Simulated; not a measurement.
# Yb2Ir4, PBE +U: a self-consistent calculation at fixed positions

Program: an electronic-structure code (development build), plane waves with its own PAW datasets. The cell matches entry 1537899 of the Crystallography Open Database, at 1.035 times its volume per atom.

## Input

Lengths are in Å, energies in eV and positions fractional. Keys for the starting density, mixing and convergence are left out.

```yaml
crystal:
  lattice:
    - [0.0, 3.78145898, 3.78145898]
    - [3.78145898, 0.0, 3.78145898]
    - [3.78145898, 3.78145898, 0.0]
  atoms:
    - { symbol: Yb, position: [0.0, 0.0, 0.0], spin: 1.0 }
    - { symbol: Yb, position: [0.25, 0.25, 0.25], spin: -1.0 }
    - { symbol: Ir, position: [0.625, 0.625, 0.625], spin: 1.0 }
    - { symbol: Ir, position: [0.125, 0.625, 0.625], spin: -1.0 }
    - { symbol: Ir, position: [0.625, 0.625, 0.125], spin: 1.0 }
    - { symbol: Ir, position: [0.625, 0.125, 0.625], spin: -1.0 }
kpoints:
  mp_grid: { grid: [4, 4, 4], shift: [0.0, 0.0, 0.0] }
magnetization:
  spin_polarized: true
scf:
  occupations: { method: fermi_dirac }
hamiltonian:
  pseudopotentials: { kind: paw }
  xc: pbe
  hubbard:
    projectors: all-electron-ortho-atomic
    sites: [{ species: Yb, l: f, u_eff: 5.77 }]
basis:
  ecutwfc: 420
```

## Result

- Free energy: -75333.4040 eV per cell, -12555.5673 eV per atom (its zero depends on the PAW datasets)
- Energy extrapolated to zero smearing: -75333.2949 eV per cell
- Valence electrons: 116
- k-points at the start of the run: 18
- Spin: collinear, with every site's spin moment under 0.01 μB

Electrons near each atom are the smooth valence density's integral over a sphere (radii in Å: Yb 1.40, Ir 1.40). The spheres may overlap, only waves up to 11 Å⁻¹ are summed, and the values aren't ionic charges.

| Atom | Electrons |
|---|---|
| Yb 1 | 22.23 |
| Yb 2 | 22.23 |
| Ir 3 | 16.09 |
| Ir 4 | 16.09 |
| Ir 5 | 16.09 |
| Ir 6 | 16.09 |

Long-wave Fourier components of the smooth valence density, as its integral over the cell times exp(-iG·r), in electrons:

| h k l | d, Å | Re | Im |
|---|---|---|---|
| 0 0 1 | 4.367 | 1.24 | -1.24 |
| 0 1 0 | 4.367 | 1.24 | -1.24 |
| 1 0 0 | 4.367 | 1.24 | -1.24 |
| 1 1 1 | 4.367 | 1.24 | 1.24 |
| 0 1 -1 | 2.674 | 30.5 | 0.00 |
| 1 0 -1 | 2.674 | 30.5 | 0.00 |
| 1 1 2 | 2.674 | 30.5 | 0.00 |
| 1 2 1 | 2.674 | 30.5 | 0.00 |
| 1 -1 0 | 2.674 | 30.5 | 0.00 |
| 2 1 1 | 2.674 | 30.5 | 0.00 |
| 0 1 2 | 2.280 | 23.6 | 23.6 |
| 0 2 1 | 2.280 | 23.6 | 23.6 |
| 1 0 2 | 2.280 | 23.6 | 23.6 |
| 1 2 2 | 2.280 | 23.6 | -23.6 |

This state isn't known to be the ground state.
